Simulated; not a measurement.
# CsEuF3, PBE: a self-consistent calculation at fixed positions

Program: an electronic-structure code (development build), plane waves with its own PAW datasets. The cell is a known structure type with other elements put in, then strained and with its atoms displaced. It was generated, and needn't be a real material.

## Input

Lengths are in Å, energies in eV and positions fractional. Keys for the starting density, mixing and convergence are left out.

```yaml
crystal:
  lattice:
    - [5.278865, 0.063039, 0.02454]
    - [0.063039, 4.872831, 0.047909]
    - [0.024677, 0.048175, 4.885165]
  atoms:
    - { symbol: Cs, position: [0.985824, 0.994431, 0.009275] }
    - { symbol: Eu, position: [0.497459, 0.485973, 0.572167] }
    - { symbol: F, position: [0.484366, 0.494334, 0.979139] }
    - { symbol: F, position: [0.988577, 0.513882, 0.471389] }
    - { symbol: F, position: [0.495912, 0.992837, 0.489933] }
kpoints:
  mp_grid: { grid: [4, 4, 4], shift: [0.5, 0.0, 0.5] }
magnetization:
  spin_polarized: false
scf:
  occupations: { method: fermi_dirac }
  lower_state_search: "off"
hamiltonian:
  pseudopotentials: { kind: paw }
  xc: pbe
basis:
  ecutwfc: 420
```

## Result

- Free energy: -16862.7203 eV per cell, -3372.5441 eV per atom (its zero depends on the PAW datasets)
- Energy extrapolated to zero smearing: -16862.2561 eV per cell
- Valence electrons: 47
- k-points at the start of the run: 32
- Spin: not polarised

Electrons near each atom are the smooth valence density's integral over a sphere (radii in Å: Cs 1.40, Eu 1.40, F 0.96). The spheres may overlap, only waves up to 11 Å⁻¹ are summed, and the values aren't ionic charges.

| Atom | Electrons |
|---|---|
| Cs 1 | 6.67 |
| Eu 2 | 14.93 |
| F 3 | 6.75 |
| F 4 | 6.64 |
| F 5 | 6.67 |

Long-wave Fourier components of the smooth valence density, as the integral over the cell of the density times exp(-iG·r), in electrons:

| h k l | d, Å | Re | Im |
|---|---|---|---|
| 1 0 0 | 5.277 | -14.2 | -0.02 |
| 0 0 1 | 4.884 | -12.7 | 4.68 |
| 0 1 0 | 4.871 | -14.0 | -0.32 |
| 1 1 0 | 3.624 | 9.12 | 2.15 |
| 1 0 1 | 3.601 | 8.52 | -6.95 |
| 1 0 -1 | 3.568 | 7.94 | 6.24 |
| 1 -1 0 | 3.536 | 9.03 | -1.05 |
| 0 1 1 | 3.483 | 8.28 | -5.07 |
| 0 1 -1 | 3.416 | 6.96 | 5.02 |
| 1 1 1 | 2.940 | 9.97 | 6.54 |
| 1 1 -1 | 2.882 | 10.8 | -5.50 |
| 1 -1 -1 | 2.875 | 10.2 | -4.11 |
| 1 -1 1 | 2.853 | 10.3 | 7.75 |
| 2 0 0 | 2.639 | 26.1 | 2.66 |

This state isn't known to be the ground state. Spin polarisation was switched off, and a magnetic state may lie much lower.
